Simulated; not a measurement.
# Zn6Mo2N8Be, PBE: a self-consistent calculation at fixed positions

Program: an electronic-structure code (development build), plane waves with its own PAW datasets. The cell is a crystal's, with a point defect. It was generated, and needn't be a real material.

## Input

Lengths are in Å, energies in eV and positions fractional. Keys for the starting density, mixing and convergence are left out.

```yaml
crystal:
  lattice:
    - [6.491098, -0.090494, 0.081877]
    - [-0.07839, 5.791581, 0.247856]
    - [0.066405, 0.232062, 5.470005]
  atoms:
    - { symbol: Zn, position: [0.256168, 0.866568, 0.633628] }
    - { symbol: Zn, position: [0.255156, 0.155544, 0.160396] }
    - { symbol: Zn, position: [0.746503, 0.828713, 0.635862] }
    - { symbol: Zn, position: [0.737029, 0.148966, 0.155206] }
    - { symbol: Zn, position: [0.988797, 0.316968, 0.689027] }
    - { symbol: Zn, position: [0.511002, 0.67161, 0.171515] }
    - { symbol: Mo, position: [0.992097, 0.636588, 0.158196] }
    - { symbol: Mo, position: [0.494633, 0.339349, 0.651381] }
    - { symbol: "N", position: [0.726753, 0.851057, 0.016745] }
    - { symbol: "N", position: [0.72367, 0.130856, 0.541378] }
    - { symbol: "N", position: [0.248648, 0.823862, 0.008241] }
    - { symbol: "N", position: [0.266742, 0.158389, 0.557741] }
    - { symbol: "N", position: [0.003314, 0.309845, 0.110254] }
    - { symbol: "N", position: [0.500912, 0.716024, 0.597733] }
    - { symbol: "N", position: [0.017201, 0.687766, 0.608269] }
    - { symbol: "N", position: [0.524851, 0.297151, 0.07919] }
    - { symbol: Be, position: [0.535703, 0.007267, 0.912176] }
kpoints:
  mp_grid: { grid: [3, 3, 4], shift: [0.0, 0.0, 0.5] }
magnetization:
  spin_polarized: false
scf:
  occupations: { method: fermi_dirac }
  lower_state_search: "off"
hamiltonian:
  pseudopotentials: { kind: paw }
  xc: pbe
basis:
  ecutwfc: 420
```

## Result

- Free energy: -32982.8748 eV per cell, -1940.1691 eV per atom (its zero depends on the PAW datasets)
- Energy extrapolated to zero smearing: -32982.7486 eV per cell
- Valence electrons: 142
- k-points at the start of the run: 18
- Spin: not polarised

Electrons near each atom are the smooth valence density's integral over a sphere (radii in Å: Zn 1.40, Mo 1.40, N 1.02, Be 1.31). The spheres may overlap, only waves up to 11 Å⁻¹ are summed, and the values aren't ionic charges.

| Atom | Electrons |
|---|---|
| Zn 1 | 12.89 |
| Zn 2 | 11.86 |
| Zn 3 | 12.78 |
| Zn 4 | 12.73 |
| Zn 5 | 11.20 |
| Zn 6 | 11.64 |
| Mo 7 | 12.51 |
| Mo 8 | 12.86 |
| N 9 | 5.02 |
| N 10 | 4.90 |
| N 11 | 4.79 |
| N 12 | 5.07 |
| N 13 | 4.94 |
| N 14 | 4.99 |
| N 15 | 4.77 |
| N 16 | 4.99 |
| Be 17 | 3.00 |

Long-wave Fourier components of the smooth valence density, as its integral over the cell times exp(-iG·r), in electrons:

| h k l | d, Å | Re | Im |
|---|---|---|---|
| 1 0 0 | 6.488 | -5.25 | 2.10 |
| 0 1 0 | 5.774 | 7.37 | -0.82 |
| 0 0 1 | 5.454 | -0.06 | 1.62 |
| 1 -1 0 | 4.377 | -3.45 | -0.29 |
| 1 1 0 | 4.252 | -6.03 | -1.59 |
| 1 0 1 | 4.230 | 3.51 | 2.11 |
| 0 1 1 | 4.146 | -5.21 | -0.31 |
| 1 0 -1 | 4.121 | 0.70 | 1.28 |
| 0 1 -1 | 3.805 | 0.70 | -4.63 |
| 1 -1 -1 | 3.495 | -4.40 | 1.26 |
| 1 1 1 | 3.492 | -0.11 | 1.29 |
| 1 -1 1 | 3.338 | -2.61 | 2.78 |
| 2 0 0 | 3.244 | -0.31 | -3.17 |
| 1 1 -1 | 3.230 | -2.25 | -0.75 |

This state isn't known to be the ground state.
